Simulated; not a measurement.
# Cl4Se4Nb2, r2SCAN: a self-consistent calculation at fixed positions

Program: an electronic-structure code (development build), plane waves with its own PAW datasets. The cell is a slab in vacuum. It was generated, and needn't be a real material.

## Input

Lengths are in Å, energies in eV and positions fractional. Keys for the starting density, mixing and convergence are left out.

```yaml
crystal:
  lattice:
    - [6.213181, 0.0, 0.0]
    - [-3.187853, 5.494419, 0.0]
    - [0.0, 0.0, 14.739096]
  atoms:
    - { symbol: Cl, position: [0.433668, 0.446268, 0.182012] }
    - { symbol: Cl, position: [0.167086, 0.972175, 0.410246] }
    - { symbol: Se, position: [0.695209, 0.397864, 0.374512] }
    - { symbol: Se, position: [0.951175, 0.063406, 0.224603] }
    - { symbol: Cl, position: [0.0394, 0.62729, 0.180242] }
    - { symbol: Cl, position: [0.631977, 0.772631, 0.4204] }
    - { symbol: Se, position: [0.216918, 0.055862, 0.008399] }
    - { symbol: Se, position: [0.663014, 0.056831, 0.153319] }
    - { symbol: Nb, position: [0.110345, 0.331669, 0.101527] }
    - { symbol: Nb, position: [0.84317, 0.833281, 0.078833] }
kpoints:
  mp_grid: { grid: [4, 4, 1], shift: [0.5, 0.5, 0.0] }
magnetization:
  spin_polarized: false
scf:
  occupations: { method: fermi_dirac }
  lower_state_search: "off"
hamiltonian:
  pseudopotentials: { kind: paw }
  xc: r2scan
basis:
  ecutwfc: 500
```

## Result

- Free energy: -35373.2925 eV per cell, -3537.3293 eV per atom (its zero depends on the PAW datasets)
- Energy extrapolated to zero smearing: -35373.1514 eV per cell
- Valence electrons: 118
- k-points at the start of the run: 8
- Spin: not polarised

Electrons near each atom are the smooth valence density's integral over a sphere (radii in Å: Cl 1.28, Se 1.40, Nb 1.40). The spheres may overlap, only waves up to 11 Å⁻¹ are summed, and the values aren't ionic charges.

| Atom | Electrons |
|---|---|
| Cl 1 | 6.44 |
| Cl 2 | 5.99 |
| Se 3 | 14.45 |
| Se 4 | 15.59 |
| Cl 5 | 6.28 |
| Cl 6 | 5.98 |
| Se 7 | 15.25 |
| Se 8 | 15.54 |
| Nb 9 | 11.84 |
| Nb 10 | 11.57 |

Long-wave Fourier components of the smooth valence density, as the integral over the cell of the density times exp(-iG·r), in electrons:

| h k l | d, Å | Re | Im |
|---|---|---|---|
| 0 0 1 | 14.739 | 30.9 | -73.0 |
| 0 0 2 | 7.370 | 3.04 | -24.4 |
| 0 1 0 | 5.494 | 25.5 | -14.8 |
| 1 -1 0 | 5.443 | 21.5 | -1.56 |
| 1 0 0 | 5.374 | 17.1 | 12.8 |
| 0 1 1 | 5.148 | 10.5 | -17.3 |
| 0 1 -1 | 5.148 | 33.0 | 3.78 |
| 1 -1 1 | 5.106 | 20.1 | 2.56 |
| 1 -1 -1 | 5.106 | 3.11 | 19.0 |
| 1 0 1 | 5.049 | 34.5 | -25.0 |
| 1 0 -1 | 5.049 | -2.11 | -2.89 |
| 0 0 3 | 4.913 | -9.17 | -30.0 |
| 0 1 2 | 4.405 | 2.90 | -9.54 |
| 0 1 -2 | 4.405 | 9.26 | 21.0 |

This state isn't known to be the ground state.
